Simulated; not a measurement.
# Ba2Sm4Ni2O10, PBE: a self-consistent calculation at fixed positions

Program: an electronic-structure code (development build), plane waves with its own PAW datasets. The cell is strained, with displaced atoms. It was generated, and needn't be a real material.

## Input

Lengths are in Å, energies in eV and positions fractional. Keys for the starting density, mixing and convergence are left out.

```yaml
crystal:
  lattice:
    - [1.952349, 3.006613, 5.903116]
    - [7.825535, 0.006159, -0.008444]
    - [1.965172, 3.01359, -5.910884]
  atoms:
    - { symbol: Ba, position: [0.006617, 0.001768, 0.009294] }
    - { symbol: Ba, position: [0.002591, 0.492972, 0.013929] }
    - { symbol: Sm, position: [0.7059, 0.258611, 0.298507] }
    - { symbol: Sm, position: [0.705888, 0.748879, 0.300224] }
    - { symbol: Sm, position: [0.294084, 0.245584, 0.700766] }
    - { symbol: Sm, position: [0.294483, 0.753222, 0.701679] }
    - { symbol: Ni, position: [0.506242, 0.994965, 0.509572] }
    - { symbol: Ni, position: [0.50399, 0.498692, 0.511652] }
    - { symbol: O, position: [0.108202, 0.130745, 0.394928] }
    - { symbol: O, position: [0.120288, 0.617858, 0.412928] }
    - { symbol: O, position: [0.606992, 0.374385, 0.886887] }
    - { symbol: O, position: [0.589431, 0.870719, 0.886274] }
    - { symbol: O, position: [0.889297, 0.375298, 0.598931] }
    - { symbol: O, position: [0.886469, 0.885594, 0.583375] }
    - { symbol: O, position: [0.415148, 0.12549, 0.10741] }
    - { symbol: O, position: [0.419174, 0.619074, 0.123395] }
    - { symbol: O, position: [0.505845, 0.244363, 0.505831] }
    - { symbol: O, position: [0.497133, 0.757091, 0.492883] }
kpoints:
  mp_grid: { grid: [4, 3, 4], shift: [0.5, 0.5, 0.0] }
magnetization:
  spin_polarized: false
scf:
  occupations: { method: fermi_dirac }
  lower_state_search: "off"
hamiltonian:
  pseudopotentials: { kind: paw }
  xc: pbe
basis:
  ecutwfc: 420
```

## Result

- Free energy: -62233.0455 eV per cell, -3457.3914 eV per atom (its zero depends on the PAW datasets)
- Energy extrapolated to zero smearing: -62231.5059 eV per cell
- Valence electrons: 180
- k-points at the start of the run: 24
- Spin: not polarised

Electrons near each atom are the smooth valence density's integral over a sphere (radii in Å: Ba 1.40, Sm 1.40, Ni 1.38, O 0.95). The spheres may overlap, only waves up to 11 Å⁻¹ are summed, and the values aren't ionic charges.

| Atom | Electrons |
|---|---|
| Ba 1 | 7.33 |
| Ba 2 | 7.34 |
| Sm 3 | 13.71 |
| Sm 4 | 13.71 |
| Sm 5 | 13.72 |
| Sm 6 | 13.70 |
| Ni 7 | 17.73 |
| Ni 8 | 17.64 |
| O 9 | 5.59 |
| O 10 | 5.58 |
| O 11 | 5.57 |
| O 12 | 5.59 |
| O 13 | 5.58 |
| O 14 | 5.58 |
| O 15 | 5.57 |
| O 16 | 5.58 |
| O 17 | 5.67 |
| O 18 | 5.68 |

Long-wave Fourier components of the smooth valence density, as its integral over the cell times exp(-iG·r), in electrons:

| h k l | d, Å | Re | Im |
|---|---|---|---|
| 0 1 0 | 6.556 | -0.05 | -0.71 |
| 1 0 -1 | 5.907 | 2.43 | 1.97 |
| 0 1 1 | 5.745 | 0.16 | 0.16 |
| 1 1 0 | 5.733 | 0.26 | -2.82 |
| 0 0 1 | 5.364 | -47.2 | 0.76 |
| 1 0 0 | 5.359 | -45.9 | 1.56 |
| 1 -1 -1 | 4.391 | -0.43 | -0.10 |
| 1 1 -1 | 4.386 | 0.10 | -0.71 |
| 0 2 1 | 3.717 | -21.6 | -0.14 |
| 1 2 0 | 3.712 | -23.3 | 0.10 |
| 1 1 1 | 3.572 | -0.25 | -1.04 |
| 0 1 -1 | 3.415 | -0.55 | -1.79 |
| 1 -1 0 | 3.415 | -0.72 | 0.69 |
| 1 -1 -2 | 3.381 | 0.01 | 0.71 |

This state isn't known to be the ground state.
